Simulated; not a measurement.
# PbMg2, PBE: a self-consistent calculation at fixed positions

Program: an electronic-structure code (development build), plane waves with its own PAW datasets. The cell matches entry 8101623 of the Crystallography Open Database, at 1.032 times its volume per atom.

## Input

Lengths are in Å, energies in eV and positions fractional. Keys for the starting density, mixing and convergence are left out.

```yaml
crystal:
  lattice:
    - [0.0, 3.443569, 3.443569]
    - [3.443569, 0.0, 3.443569]
    - [3.443569, 3.443569, 0.0]
  atoms:
    - { symbol: Pb, position: [0.0, 0.0, 0.0] }
    - { symbol: Mg, position: [0.25, 0.25, 0.25] }
    - { symbol: Mg, position: [0.75, 0.75, 0.75] }
kpoints:
  mp_grid: { grid: [5, 5, 5], shift: [0.0, 0.0, 0.0] }
magnetization:
  spin_polarized: false
scf:
  occupations: { method: cold, width: 0.2289 }
  lower_state_search: "off"
hamiltonian:
  pseudopotentials: { kind: paw }
  xc: pbe
basis:
  ecutwfc: 420
```

## Result

- Free energy: -15754.1076 eV per cell, -5251.3692 eV per atom (its zero depends on the PAW datasets)
- Energy extrapolated to zero smearing: -15754.1101 eV per cell
- Valence electrons: 34
- k-points at the start of the run: 10
- Spin: not polarised

Electrons near each atom are the smooth valence density's integral over a sphere (radii in Å: Pb 1.40, Mg 1.40). The spheres may overlap, only waves up to 11 Å⁻¹ are summed, and the values aren't ionic charges.

| Atom | Electrons |
|---|---|
| Pb 1 | 12.25 |
| Mg 2 | 8.82 |
| Mg 3 | 8.82 |

Long-wave Fourier components of the smooth valence density, as its integral over the cell times exp(-iG·r), in electrons:

| h k l | d, Å | Re | Im |
|---|---|---|---|
| 0 0 1 | 3.976 | 9.65 | 0.00 |
| 0 1 0 | 3.976 | 9.65 | 0.00 |
| 1 0 0 | 3.976 | 9.65 | 0.00 |
| 1 1 1 | 3.976 | 9.65 | 0.00 |
| 0 1 1 | 3.444 | -6.32 | 0.00 |
| 1 0 1 | 3.444 | -6.32 | 0.00 |
| 1 1 0 | 3.444 | -6.32 | 0.00 |
| 0 1 -1 | 2.435 | 18.5 | 0.00 |
| 1 0 -1 | 2.435 | 18.5 | 0.00 |
| 1 1 2 | 2.435 | 18.5 | 0.00 |
| 1 2 1 | 2.435 | 18.5 | 0.00 |
| 1 -1 0 | 2.435 | 18.5 | 0.00 |
| 2 1 1 | 2.435 | 18.5 | 0.00 |
| 0 1 2 | 2.077 | 4.40 | 0.00 |

This state isn't known to be the ground state.
